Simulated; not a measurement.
# Ce8Ir2, PBE: a self-consistent calculation at fixed positions

Program: an electronic-structure code (development build), plane waves with its own PAW datasets. The cell is a known structure type with other elements put in, at an estimated volume. It was generated, and needn't be a real material.

## Input

Lengths are in Å, energies in eV and positions fractional. Keys for the starting density, mixing and convergence are left out.

```yaml
crystal:
  lattice:
    - [-4.52579185, 4.52579185, 4.15988519]
    - [4.52579185, -4.52579185, 4.15988519]
    - [4.52579185, 4.52579185, -4.15988519]
  atoms:
    - { symbol: Ce, position: [0.2351, 0.9308, 0.3043] }
    - { symbol: Ce, position: [0.6808, 0.8765, 0.1957] }
    - { symbol: Ce, position: [0.6265, 0.9308, 0.6957] }
    - { symbol: Ce, position: [0.6808, 0.4851, 0.8043] }
    - { symbol: Ce, position: [0.5149, 0.3192, 0.1957] }
    - { symbol: Ce, position: [0.0692, 0.7649, 0.6957] }
    - { symbol: Ce, position: [0.1235, 0.3192, 0.8043] }
    - { symbol: Ce, position: [0.0692, 0.3735, 0.3043] }
    - { symbol: Ir, position: [0.0, 0.0, 0.0] }
    - { symbol: Ir, position: [0.75, 0.25, 0.5] }
kpoints:
  mp_grid: { grid: [3, 3, 3], shift: [0.5, 0.5, 0.5] }
magnetization:
  spin_polarized: true
scf:
  occupations: { method: fermi_dirac }
hamiltonian:
  pseudopotentials: { kind: paw }
  xc: pbe
basis:
  ecutwfc: 420
```

## Result

- Free energy: -76477.3506 eV per cell, -7647.7351 eV per atom (its zero depends on the PAW datasets)
- Energy extrapolated to zero smearing: -76476.5224 eV per cell
- Valence electrons: 130
- k-points at the start of the run: 6
- Spin: collinear
- Total spin moment of the cell: about 9.4 μB

Electrons near each atom are the smooth valence density's integral over a sphere (radii in Å: Ce 1.40, Ir 1.40). The spheres may overlap, only waves up to 11 Å⁻¹ are summed, and the values aren't ionic charges. The spin moments are the program's own, from other spheres that don't overlap.

| Atom | Electrons | Spin moment, μB |
|---|---|---|
| Ce 1 | 9.36 | 0.90 |
| Ce 2 | 9.36 | 0.90 |
| Ce 3 | 9.36 | 0.90 |
| Ce 4 | 9.36 | 0.90 |
| Ce 5 | 9.36 | 0.90 |
| Ce 6 | 9.36 | 0.90 |
| Ce 7 | 9.36 | 0.90 |
| Ce 8 | 9.36 | 0.90 |
| Ir 9 | 16.07 | -0.06 |
| Ir 10 | 16.07 | -0.06 |

Long-wave Fourier components of the smooth valence density, as its integral over the cell times exp(-iG·r), in electrons:

| h k l | d, Å | Re | Im |
|---|---|---|---|
| 0 1 0 | 6.125 | 15.7 | -15.7 |
| 0 1 -1 | 6.125 | 15.7 | 15.7 |
| 1 0 0 | 6.125 | 15.7 | 15.7 |
| 1 0 -1 | 6.125 | 15.7 | -15.7 |
| 1 -1 1 | 4.526 | 33.5 | 0.00 |
| 1 -1 -1 | 4.526 | 33.5 | 0.00 |
| 0 1 1 | 3.640 | 1.85 | 1.85 |
| 0 1 -2 | 3.640 | 1.85 | -1.85 |
| 1 0 1 | 3.640 | 1.85 | -1.85 |
| 1 0 -2 | 3.640 | 1.85 | 1.85 |
| 1 -2 0 | 3.640 | 1.85 | -1.85 |
| 1 -2 1 | 3.640 | 1.85 | 1.85 |
| 2 -1 0 | 3.640 | 1.85 | -1.85 |
| 2 -1 -1 | 3.640 | 1.85 | 1.85 |

This state isn't known to be the ground state. An open f shell has many self-consistent states, and a run often ends in a higher one.
